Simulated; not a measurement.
# Se2CrK, PBE: a self-consistent calculation at fixed positions

Program: an electronic-structure code (development build), plane waves with its own PAW datasets. The cell matches entry 4004049 of the Crystallography Open Database, at 0.976 times its volume per atom.

## Input

Lengths are in Å, energies in eV and positions fractional. Keys for the starting density, mixing and convergence are left out.

```yaml
crystal:
  lattice:
    - [0.0, 3.770032, 0.0]
    - [3.265255, -1.885016, 0.0]
    - [-1.086855, 1.885016, -7.331587]
  atoms:
    - { symbol: Se, position: [0.77273, 0.72715, 0.18169] }
    - { symbol: Se, position: [0.22727, 0.27285, 0.81831] }
    - { symbol: Cr, position: [0.5, 0.0, 0.0] }
    - { symbol: K, position: [0.0, 0.5, 0.5] }
kpoints:
  mp_grid: { grid: [6, 6, 3], shift: [0.5, 0.5, 0.0] }
magnetization:
  spin_polarized: false
scf:
  occupations: { method: fermi_dirac }
  lower_state_search: "off"
hamiltonian:
  pseudopotentials: { kind: paw }
  xc: pbe
basis:
  ecutwfc: 420
```

## Result

- Free energy: -15855.6207 eV per cell, -3963.9052 eV per atom (its zero depends on the PAW datasets)
- Energy extrapolated to zero smearing: -15855.5064 eV per cell
- Valence electrons: 55
- k-points at the start of the run: 54
- Spin: not polarised

Electrons near each atom are the smooth valence density's integral over a sphere (radii in Å: Se 1.40, Cr 1.40, K 1.40). The spheres may overlap, only waves up to 11 Å⁻¹ are summed, and the values aren't ionic charges.

| Atom | Electrons |
|---|---|
| Se 1 | 15.09 |
| Se 2 | 15.09 |
| Cr 3 | 13.29 |
| K 4 | 7.92 |

Long-wave Fourier components of the smooth valence density, as its integral over the cell times exp(-iG·r), in electrons:

| h k l | d, Å | Re | Im |
|---|---|---|---|
| 0 0 1 | 7.332 | 17.4 | 0.00 |
| 0 0 2 | 3.666 | 0.22 | 0.00 |
| 0 1 0 | 3.230 | 1.16 | 0.00 |
| 1 0 0 | 3.230 | -1.18 | 0.00 |
| 1 -1 1 | 3.230 | -1.18 | 0.00 |
| 1 0 1 | 3.130 | 6.66 | 0.00 |
| 1 -1 0 | 3.130 | 6.66 | 0.00 |
| 0 1 -1 | 3.130 | -6.66 | 0.00 |
| 0 1 1 | 2.808 | 31.2 | 0.00 |
| 1 0 -1 | 2.807 | -31.2 | 0.00 |
| 1 -1 2 | 2.807 | -31.2 | 0.00 |
| 1 0 2 | 2.622 | 8.88 | 0.00 |
| 1 -1 -1 | 2.622 | 8.88 | 0.00 |
| 0 1 -2 | 2.622 | -8.86 | 0.00 |

This state isn't known to be the ground state.
